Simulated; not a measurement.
# Si2Ba, a composed functional: a self-consistent calculation at fixed positions

Program: an electronic-structure code (development build), plane waves with its own PAW datasets. The cell matches entry 1529990 of the Crystallography Open Database, at 1.001 times its volume per atom.

## Input

Lengths are in Å, energies in eV and positions fractional. Keys for the starting density, mixing and convergence are left out.

```yaml
crystal:
  lattice:
    - [4.39157464, 0.0, 0.0]
    - [-2.19578732, 3.80321367, 0.0]
    - [0.0, 0.0, 4.83173246]
  atoms:
    - { symbol: Si, position: [0.3333, 0.6667, 0.5] }
    - { symbol: Si, position: [0.6666, 0.3333, 0.5] }
    - { symbol: Ba, position: [0.0, 0.0, 0.0] }
kpoints:
  mp_grid: { grid: [5, 5, 4], shift: [0.0, 0.0, 0.0] }
magnetization:
  spin_polarized: false
scf:
  occupations: { method: fermi_dirac }
  lower_state_search: "off"
hamiltonian:
  pseudopotentials: { kind: paw }
  xc: { exchange: r2scan, correlation: pbe }
basis:
  ecutwfc: 500
```

## Result

- Free energy: -7243.2556 eV per cell, -2414.4185 eV per atom (its zero depends on the PAW datasets)
- Energy extrapolated to zero smearing: -7243.2346 eV per cell
- Valence electrons: 18
- k-points at the start of the run: 27
- Spin: not polarised

Electrons near each atom are the smooth valence density's integral over a sphere (radii in Å: Si 1.40, Ba 1.40). The spheres may overlap, only waves up to 11 Å⁻¹ are summed, and the values aren't ionic charges.

| Atom | Electrons |
|---|---|
| Si 1 | 3.20 |
| Si 2 | 3.20 |
| Ba 3 | 7.39 |

Long-wave Fourier components of the smooth valence density, as its integral over the cell times exp(-iG·r), in electrons:

| h k l | d, Å | Re | Im |
|---|---|---|---|
| 0 0 1 | 4.832 | 1.38 | 0.00 |
| 1 0 0 | 3.803 | 3.00 | 0.00 |
| 1 -1 0 | 3.803 | 3.00 | 0.00 |
| 0 1 0 | 3.803 | 3.01 | 0.00 |
| 1 0 1 | 2.989 | 4.41 | 0.00 |
| 1 0 -1 | 2.989 | 4.41 | 0.00 |
| 1 -1 1 | 2.989 | 4.41 | 0.00 |
| 1 -1 -1 | 2.989 | 4.41 | 0.00 |
| 0 1 1 | 2.989 | 4.41 | 0.00 |
| 0 1 -1 | 2.989 | 4.41 | 0.00 |
| 0 0 2 | 2.416 | 2.51 | 0.00 |
| 2 -1 0 | 2.196 | 1.81 | 0.00 |
| 1 1 0 | 2.196 | 1.81 | 0.00 |
| 1 -2 0 | 2.196 | 1.81 | 0.00 |

This state isn't known to be the ground state.
